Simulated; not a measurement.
# Cs2S, PBE: a self-consistent calculation at fixed positions

Program: an electronic-structure code (development build), plane waves with its own PAW datasets. The cell is a crystal's, with a point defect. It was generated, and needn't be a real material.

## Input

Lengths are in Å, energies in eV and positions fractional. Keys for the starting density, mixing and convergence are left out.

```yaml
crystal:
  lattice:
    - [8.0879, -0.116882, 0.025405]
    - [-0.058441, 4.061036, 0.062355]
    - [0.012702, 0.062355, 4.085368]
  atoms:
    - { symbol: Cs, position: [0.991219, 0.988062, 0.026445] }
    - { symbol: Cs, position: [0.509934, 0.017009, 0.010807] }
    - { symbol: S, position: [0.741133, 0.48537, 0.504758] }
kpoints:
  mp_grid: { grid: [3, 5, 5], shift: [0.5, 0.5, 0.0] }
magnetization:
  spin_polarized: false
scf:
  occupations: { method: fermi_dirac }
  lower_state_search: "off"
hamiltonian:
  pseudopotentials: { kind: paw }
  xc: pbe
basis:
  ecutwfc: 420
```

## Result

- Free energy: -12245.8965 eV per cell, -4081.9655 eV per atom (its zero depends on the PAW datasets)
- Energy extrapolated to zero smearing: -12245.8917 eV per cell
- Valence electrons: 24
- k-points at the start of the run: 38
- Spin: not polarised

Electrons near each atom are the smooth valence density's integral over a sphere (radii in Å: Cs 1.40, S 1.32). The spheres may overlap, only waves up to 11 Å⁻¹ are summed, and the values aren't ionic charges.

| Atom | Electrons |
|---|---|
| Cs 1 | 6.68 |
| Cs 2 | 6.69 |
| S 3 | 5.21 |

Long-wave Fourier components of the smooth valence density, as its integral over the cell times exp(-iG·r), in electrons:

| h k l | d, Å | Re | Im |
|---|---|---|---|
| 1 0 0 | 8.085 | -0.33 | 6.71 |
| 0 0 1 | 4.084 | 5.40 | -0.99 |
| 0 1 0 | 4.058 | 5.41 | -0.52 |
| 2 0 0 | 4.043 | 5.50 | -0.49 |
| 1 -1 0 | 3.670 | -0.14 | -4.02 |
| 1 0 1 | 3.655 | 0.09 | -3.66 |
| 1 0 -1 | 3.635 | 0.21 | -2.83 |
| 1 1 0 | 3.586 | 0.54 | -2.43 |
| 0 1 1 | 2.924 | 8.13 | -0.59 |
| 2 -1 0 | 2.906 | 8.02 | 0.09 |
| 2 0 1 | 2.883 | 7.82 | -0.47 |
| 2 0 -1 | 2.863 | 7.64 | 0.91 |
| 0 1 -1 | 2.835 | 7.54 | 0.82 |
| 2 1 0 | 2.824 | 7.37 | 0.35 |

This state isn't known to be the ground state.
